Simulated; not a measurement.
# Y2Cr2N8, LDA +U: a self-consistent calculation at fixed positions

Program: an electronic-structure code (development build), plane waves with its own PAW datasets. The cell is a known structure type with other elements put in, at an estimated volume. It was generated, and needn't be a real material.

## Input

Lengths are in Å, energies in eV and positions fractional. Keys for the starting density, mixing and convergence are left out.

```yaml
crystal:
  lattice:
    - [-3.64943576, 3.64943576, 3.20762409]
    - [3.64943576, -3.64943576, 3.20762409]
    - [3.64943576, 3.64943576, -3.20762409]
  atoms:
    - { symbol: "Y", position: [0.0, 0.0, 0.0] }
    - { symbol: "Y", position: [0.75, 0.25, 0.5] }
    - { symbol: Cr, position: [0.5, 0.5, 0.0] }
    - { symbol: Cr, position: [0.25, 0.75, 0.5] }
    - { symbol: "N", position: [0.514, 0.332, 0.182] }
    - { symbol: "N", position: [0.082, 0.4, 0.318] }
    - { symbol: "N", position: [0.15, 0.332, 0.818] }
    - { symbol: "N", position: [0.082, 0.764, 0.682] }
    - { symbol: "N", position: [0.236, 0.918, 0.318] }
    - { symbol: "N", position: [0.668, 0.486, 0.818] }
    - { symbol: "N", position: [0.6, 0.918, 0.682] }
    - { symbol: "N", position: [0.668, 0.85, 0.182] }
  symmetry: { detect: false, time_reversal: true }
kpoints:
  mp_grid: { grid: [4, 4, 4], shift: [0.0, 0.0, 0.0] }
magnetization:
  spin_polarized: true
scf:
  occupations: { method: fermi_dirac }
  lower_state_search: "off"
hamiltonian:
  pseudopotentials: { kind: paw }
  xc: lda
  hubbard:
    projectors: all-electron-ortho-atomic
    sites: [{ species: Cr, l: d, u_eff: 6.73 }]
basis:
  ecutwfc: 420
```

## Result

- Free energy: -17110.9204 eV per cell, -1425.9100 eV per atom (its zero depends on the PAW datasets)
- Energy extrapolated to zero smearing: -17110.8321 eV per cell
- Valence electrons: 90
- k-points at the start of the run: 36
- Spin: collinear
- Total spin moment of the cell: about 0.0 μB

Electrons near each atom are the smooth valence density's integral over a sphere (radii in Å: Y 1.40, Cr 1.40, N 1.02). The spheres may overlap, only waves up to 11 Å⁻¹ are summed, and the values aren't ionic charges. The spin moments are the program's own, from other spheres that don't overlap.

| Atom | Electrons | Spin moment, μB |
|---|---|---|
| Y 1 | 8.96 | 0.01 |
| Y 2 | 8.96 | -0.01 |
| Cr 3 | 15.95 | -0.81 |
| Cr 4 | 15.95 | 0.81 |
| N 5 | 4.73 | 0.50 |
| N 6 | 4.73 | -0.50 |
| N 7 | 4.73 | 0.50 |
| N 8 | 4.73 | -0.50 |
| N 9 | 4.73 | -0.50 |
| N 10 | 4.73 | 0.50 |
| N 11 | 4.73 | -0.50 |
| N 12 | 4.73 | 0.50 |

Long-wave Fourier components of the smooth valence density, as its integral over the cell times exp(-iG·r), in electrons:

| h k l | d, Å | Re | Im |
|---|---|---|---|
| 0 1 0 | 4.819 | -5.43 | 5.43 |
| 0 1 -1 | 4.819 | -5.43 | -5.43 |
| 1 0 0 | 4.819 | -5.43 | -5.43 |
| 1 0 -1 | 4.819 | -5.43 | 5.43 |
| 1 -1 1 | 3.649 | 38.7 | 0.00 |
| 1 -1 -1 | 3.649 | 38.7 | 0.00 |
| 0 1 1 | 2.909 | -9.33 | -9.33 |
| 0 1 -2 | 2.909 | -9.33 | 9.33 |
| 1 0 1 | 2.909 | -9.33 | 9.33 |
| 1 0 -2 | 2.909 | -9.33 | -9.33 |
| 1 -2 0 | 2.909 | -9.33 | 9.33 |
| 1 -2 1 | 2.909 | -9.33 | -9.33 |
| 2 -1 0 | 2.909 | -9.33 | 9.33 |
| 2 -1 -1 | 2.909 | -9.33 | -9.33 |

This state isn't known to be the ground state.
